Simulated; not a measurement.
# Nb2P2, PBE +U: a self-consistent calculation at fixed positions

Program: an electronic-structure code (development build), plane waves with its own PAW datasets. The cell is a known structure type with other elements put in, at an estimated volume. It was generated, and needn't be a real material.

## Input

Lengths are in Å, energies in eV and positions fractional. Keys for the starting density, mixing and convergence are left out.

```yaml
crystal:
  lattice:
    - [5.30009049, 2.65004525, 2.65004525]
    - [2.65004525, 5.30009049, 2.65004525]
    - [2.65004525, 2.65004525, 5.30009049]
  atoms:
    - { symbol: Nb, position: [0.0, 0.0, 0.0], spin: 2.0 }
    - { symbol: Nb, position: [0.5, 0.5, 0.5], spin: 2.0 }
    - { symbol: P, position: [0.25, 0.25, 0.25] }
    - { symbol: P, position: [0.75, 0.75, 0.75] }
kpoints:
  mp_grid: { grid: [6, 6, 6], shift: [0.0, 0.0, 0.0] }
magnetization:
  spin_polarized: true
scf:
  occupations: { method: fermi_dirac, width: 0.0598 }
hamiltonian:
  pseudopotentials: { kind: paw }
  xc: pbe
  hubbard:
    projectors: all-electron-ortho-atomic
    sites: [{ species: Nb, l: d, u_eff: 2.14 }]
basis:
  ecutwfc: 420
```

## Result

- Free energy: -10612.8504 eV per cell, -2653.2126 eV per atom (its zero depends on the PAW datasets)
- Energy extrapolated to zero smearing: -10612.8343 eV per cell
- Valence electrons: 36
- k-points at the start of the run: 112 (the crystal's symmetry wasn't imposed)
- Spin: collinear
- Total spin moment of the cell: about 0.0 μB

Electrons near each atom are the smooth valence density's integral over a sphere (radii in Å: Nb 1.40, P 1.39). The spheres may overlap, only waves up to 11 Å⁻¹ are summed, and the values aren't ionic charges. The spin moments are the program's own, from other spheres that don't overlap.

| Atom | Electrons | Spin moment, μB |
|---|---|---|
| Nb 1 | 11.20 | 1.05 |
| Nb 2 | 11.20 | -1.05 |
| P 3 | 4.77 | 0.00 |
| P 4 | 4.77 | 0.00 |

Long-wave Fourier components of the smooth valence density, as its integral over the cell times exp(-iG·r), in electrons:

| h k l | d, Å | Re | Im |
|---|---|---|---|
| 2 2 2 | 3.060 | 10.1 | 0.00 |
| 0 1 1 | 3.060 | 9.97 | 0.00 |
| 1 0 1 | 3.060 | 10.0 | 0.00 |
| 1 1 0 | 3.060 | 9.97 | 0.00 |
| 1 1 2 | 2.650 | 14.1 | 0.00 |
| 2 1 1 | 2.650 | 14.1 | 0.00 |
| 1 2 1 | 2.650 | 14.3 | 0.00 |
| 3 2 3 | 1.874 | 6.85 | 0.00 |
| 2 3 3 | 1.874 | 6.89 | 0.00 |
| 3 3 2 | 1.874 | 6.89 | 0.00 |
| 1 0 -1 | 1.874 | 6.82 | 0.00 |
| 0 1 -1 | 1.874 | 6.78 | 0.00 |
| 1 -1 0 | 1.874 | 6.78 | 0.00 |
| 3 3 4 | 1.598 | 4.72 | 0.00 |

This state isn't known to be the ground state.
